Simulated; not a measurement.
# Cs4Y4Zn4Te12, PBE: a self-consistent calculation at fixed positions

Program: an electronic-structure code (development build), plane waves with its own PAW datasets. The cell is strained, with displaced atoms. It was generated, and needn't be a real material.

## Input

Lengths are in Å, energies in eV and positions fractional. Keys for the starting density, mixing and convergence are left out.

```yaml
crystal:
  lattice:
    - [8.571035, -0.241962, -0.268614]
    - [2.373218, -8.541017, 0.119611]
    - [0.355492, 0.259507, -11.767196]
  atoms:
    - { symbol: Cs, position: [0.357872, 0.516785, 0.748442] }
    - { symbol: Cs, position: [0.868599, 0.515986, 0.74767] }
    - { symbol: Cs, position: [0.117303, 0.49248, 0.254438] }
    - { symbol: Cs, position: [0.624451, 0.483248, 0.265982] }
    - { symbol: "Y", position: [0.008904, 0.99772, 0.998206] }
    - { symbol: "Y", position: [0.490922, 0.022214, 0.003776] }
    - { symbol: "Y", position: [0.020362, 0.996227, 0.496132] }
    - { symbol: "Y", position: [0.505248, 0.001669, 0.506025] }
    - { symbol: Zn, position: [0.215353, 0.093682, 0.755449] }
    - { symbol: Zn, position: [0.722003, 0.081995, 0.738775] }
    - { symbol: Zn, position: [0.251676, 0.949935, 0.250827] }
    - { symbol: Zn, position: [0.752806, 0.918449, 0.254193] }
    - { symbol: Te, position: [0.172777, 0.241922, 0.952514] }
    - { symbol: Te, position: [0.68428, 0.251701, 0.924767] }
    - { symbol: Te, position: [0.310094, 0.762242, 0.44543] }
    - { symbol: Te, position: [0.808733, 0.748221, 0.436159] }
    - { symbol: Te, position: [0.28415, 0.767205, 0.058653] }
    - { symbol: Te, position: [0.79452, 0.752282, 0.059047] }
    - { symbol: Te, position: [0.193439, 0.235442, 0.557289] }
    - { symbol: Te, position: [0.686101, 0.231354, 0.576286] }
    - { symbol: Te, position: [0.037736, 0.891856, 0.756634] }
    - { symbol: Te, position: [0.523355, 0.876202, 0.761369] }
    - { symbol: Te, position: [0.472096, 0.115981, 0.252338] }
    - { symbol: Te, position: [0.97546, 0.090528, 0.246838] }
kpoints:
  mp_grid: { grid: [3, 2, 2], shift: [0.0, 0.0, 0.0] }
magnetization:
  spin_polarized: false
scf:
  occupations: { method: gaussian, width: 0.2798 }
  lower_state_search: "off"
hamiltonian:
  pseudopotentials: { kind: paw }
  xc: pbe
basis:
  ecutwfc: 420
```

## Result

- Free energy: -135137.5354 eV per cell, -5630.7306 eV per atom (its zero depends on the PAW datasets)
- Energy extrapolated to zero smearing: -135137.5353 eV per cell
- Valence electrons: 320
- k-points at the start of the run: 8
- Spin: not polarised

Electrons near each atom are the smooth valence density's integral over a sphere (radii in Å: Cs 1.40, Y 1.40, Zn 1.40, Te 1.40). The spheres may overlap, only waves up to 11 Å⁻¹ are summed, and the values aren't ionic charges.

| Atom | Electrons |
|---|---|
| Cs 1 | 6.70 |
| Cs 2 | 6.69 |
| Cs 3 | 6.69 |
| Cs 4 | 6.69 |
| Y 5 | 8.90 |
| Y 6 | 8.80 |
| Y 7 | 8.85 |
| Y 8 | 8.82 |
| Zn 9 | 11.25 |
| Zn 10 | 11.43 |
| Zn 11 | 11.40 |
| Zn 12 | 11.31 |
| Te 13 | 14.26 |
| Te 14 | 14.21 |
| Te 15 | 14.24 |
| Te 16 | 14.22 |
| Te 17 | 14.23 |
| Te 18 | 14.18 |
| Te 19 | 14.26 |
| Te 20 | 14.31 |
| Te 21 | 14.24 |
| Te 22 | 14.18 |
| Te 23 | 14.27 |
| Te 24 | 14.34 |

Long-wave Fourier components of the smooth valence density, as its integral over the cell times exp(-iG·r), in electrons:

| h k l | d, Å | Re | Im |
|---|---|---|---|
| 0 0 1 | 11.741 | 0.26 | 1.76 |
| 0 1 0 | 8.464 | 101 | -1.45 |
| 1 0 0 | 8.178 | 2.02 | -3.53 |
| 0 1 -1 | 7.023 | -24.7 | 1.74 |
| 1 1 0 | 7.011 | -0.45 | -3.52 |
| 1 0 1 | 6.949 | 1.75 | -3.48 |
| 0 1 1 | 6.719 | 24.8 | -2.83 |
| 1 0 -1 | 6.495 | 4.76 | 0.78 |
| 1 1 1 | 6.081 | 1.80 | 3.78 |
| 1 1 -1 | 5.959 | -0.31 | -8.00 |
| 0 0 2 | 5.870 | -10.2 | 2.38 |
| 1 -1 0 | 5.165 | 3.15 | -8.20 |
| 1 0 2 | 4.940 | 0.29 | -6.20 |
| 0 1 -2 | 4.933 | -13.8 | 4.46 |

This state isn't known to be the ground state.
